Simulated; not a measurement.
# SbLuRh, r2SCAN: a self-consistent calculation at fixed positions

Program: an electronic-structure code (development build), plane waves with its own PAW datasets. The cell is a known structure type with other elements put in, then strained and with its atoms displaced. It was generated, and needn't be a real material.

## Input

Lengths are in Å, energies in eV and positions fractional. Keys for the starting density, mixing and convergence are left out.

```yaml
crystal:
  lattice:
    - [-0.314086, 3.350642, 3.237057]
    - [2.948485, -0.028865, 2.951835]
    - [2.959103, 3.076039, -0.039482]
  atoms:
    - { symbol: Sb, position: [0.992254, 0.000392, 0.0005] }
    - { symbol: Lu, position: [0.489838, 0.508923, 0.507365] }
    - { symbol: Rh, position: [0.259487, 0.239903, 0.249867] }
kpoints:
  mp_grid: { grid: [5, 5, 5], shift: [0.5, 0.5, 0.0] }
magnetization:
  spin_polarized: false
scf:
  occupations: { method: fermi_dirac }
  lower_state_search: "off"
hamiltonian:
  pseudopotentials: { kind: paw }
  xc: r2scan
basis:
  ecutwfc: 500
```

## Result

- Free energy: -27660.8004 eV per cell, -9220.2668 eV per atom (its zero depends on the PAW datasets)
- Energy extrapolated to zero smearing: -27660.7665 eV per cell
- Valence electrons: 57
- k-points at the start of the run: 63
- Spin: not polarised

Electrons near each atom are the smooth valence density's integral over a sphere (radii in Å: Sb 1.40, Lu 1.40, Rh 1.40). The spheres may overlap, only waves up to 11 Å⁻¹ are summed, and the values aren't ionic charges.

| Atom | Electrons |
|---|---|
| Sb 1 | 13.34 |
| Lu 2 | 23.13 |
| Rh 3 | 16.68 |

Long-wave Fourier components of the smooth valence density, as its integral over the cell times exp(-iG·r), in electrons:

| h k l | d, Å | Re | Im |
|---|---|---|---|
| 1 0 0 | 3.974 | -9.67 | -13.8 |
| 0 0 1 | 3.548 | -8.67 | -11.4 |
| 0 1 0 | 3.520 | -7.87 | -11.1 |
| 1 1 1 | 3.477 | -8.71 | 13.2 |
| 1 0 1 | 3.210 | 15.9 | 1.43 |
| 1 1 0 | 3.096 | 15.5 | 0.53 |
| 0 1 1 | 3.089 | 15.5 | -2.56 |
| 1 -1 0 | 2.333 | 29.5 | 1.06 |
| 2 1 1 | 2.311 | 29.4 | 0.53 |
| 1 0 -1 | 2.303 | 29.2 | 1.42 |
| 0 1 -1 | 2.154 | 27.3 | 0.34 |
| 1 1 2 | 2.132 | 26.9 | -0.84 |
| 1 2 1 | 2.086 | 26.2 | -0.51 |
| 2 0 1 | 2.036 | -6.04 | 6.26 |

This state isn't known to be the ground state.
